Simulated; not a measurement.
# Br4Se4, a composed functional: a self-consistent calculation at fixed positions

Program: an electronic-structure code (development build), plane waves with its own PAW datasets. The cell is a slab in vacuum. It was generated, and needn't be a real material.

## Input

Lengths are in Å, energies in eV and positions fractional. Keys for the starting density, mixing and convergence are left out.

```yaml
crystal:
  lattice:
    - [4.244118, 0.0, 0.0]
    - [0.667882, 13.914697, 0.0]
    - [0.0, 0.0, 17.111234]
  atoms:
    - { symbol: Br, position: [0.88911, 0.831072, 0.147722] }
    - { symbol: Br, position: [0.770293, 0.165577, 0.188057] }
    - { symbol: Br, position: [0.559641, 0.66124, 0.033717] }
    - { symbol: Br, position: [0.357644, 0.331052, 0.056781] }
    - { symbol: Se, position: [0.25734, 0.944583, 0.211701] }
    - { symbol: Se, position: [0.099943, 0.050262, 0.031116] }
    - { symbol: Se, position: [0.852076, 0.559638, 0.097445] }
    - { symbol: Se, position: [0.498295, 0.442987, 0.148044] }
kpoints:
  mp_grid: { grid: [4, 2, 1], shift: [0.0, 0.5, 0.0] }
magnetization:
  spin_polarized: false
scf:
  occupations: { method: fermi_dirac, width: 0.0108 }
  lower_state_search: "off"
hamiltonian:
  pseudopotentials: { kind: paw }
  xc: { exchange: { rpw86: 0.8, slater: 0.2 }, correlation: lyp }
basis:
  ecutwfc: 420
```

## Result

- Free energy: -33019.4521 eV per cell, -4127.4315 eV per atom (its zero depends on the PAW datasets)
- Energy extrapolated to zero smearing: -33019.4475 eV per cell
- Valence electrons: 92
- k-points at the start of the run: 4
- Spin: not polarised

Electrons near each atom are the smooth valence density's integral over a sphere (radii in Å: Br 1.40, Se 1.40). The spheres may overlap, only waves up to 11 Å⁻¹ are summed, and the values aren't ionic charges.

| Atom | Electrons |
|---|---|
| Br 1 | 5.86 |
| Br 2 | 5.76 |
| Br 3 | 6.20 |
| Br 4 | 6.00 |
| Se 5 | 14.50 |
| Se 6 | 14.40 |
| Se 7 | 15.09 |
| Se 8 | 14.90 |

Long-wave Fourier components of the smooth valence density, as its integral over the cell times exp(-iG·r), in electrons:

| h k l | d, Å | Re | Im |
|---|---|---|---|
| 0 0 1 | 17.111 | 61.2 | -55.6 |
| 0 1 0 | 13.915 | 0.27 | 0.49 |
| 0 1 1 | 10.796 | -4.16 | -1.70 |
| 0 1 -1 | 10.796 | -7.21 | 0.14 |
| 0 0 2 | 8.556 | 5.59 | -58.4 |
| 0 1 2 | 7.288 | -7.39 | 10.1 |
| 0 1 -2 | 7.288 | -8.75 | -15.1 |
| 0 2 0 | 6.957 | 33.0 | -0.11 |
| 0 2 1 | 6.445 | 30.2 | -29.1 |
| 0 2 -1 | 6.445 | 12.1 | 13.1 |
| 0 0 3 | 5.704 | -17.6 | -23.4 |
| 0 2 2 | 5.398 | 2.81 | -41.5 |
| 0 2 -2 | 5.398 | -2.82 | 1.54 |
| 0 1 3 | 5.278 | 8.92 | 21.0 |

This state isn't known to be the ground state.
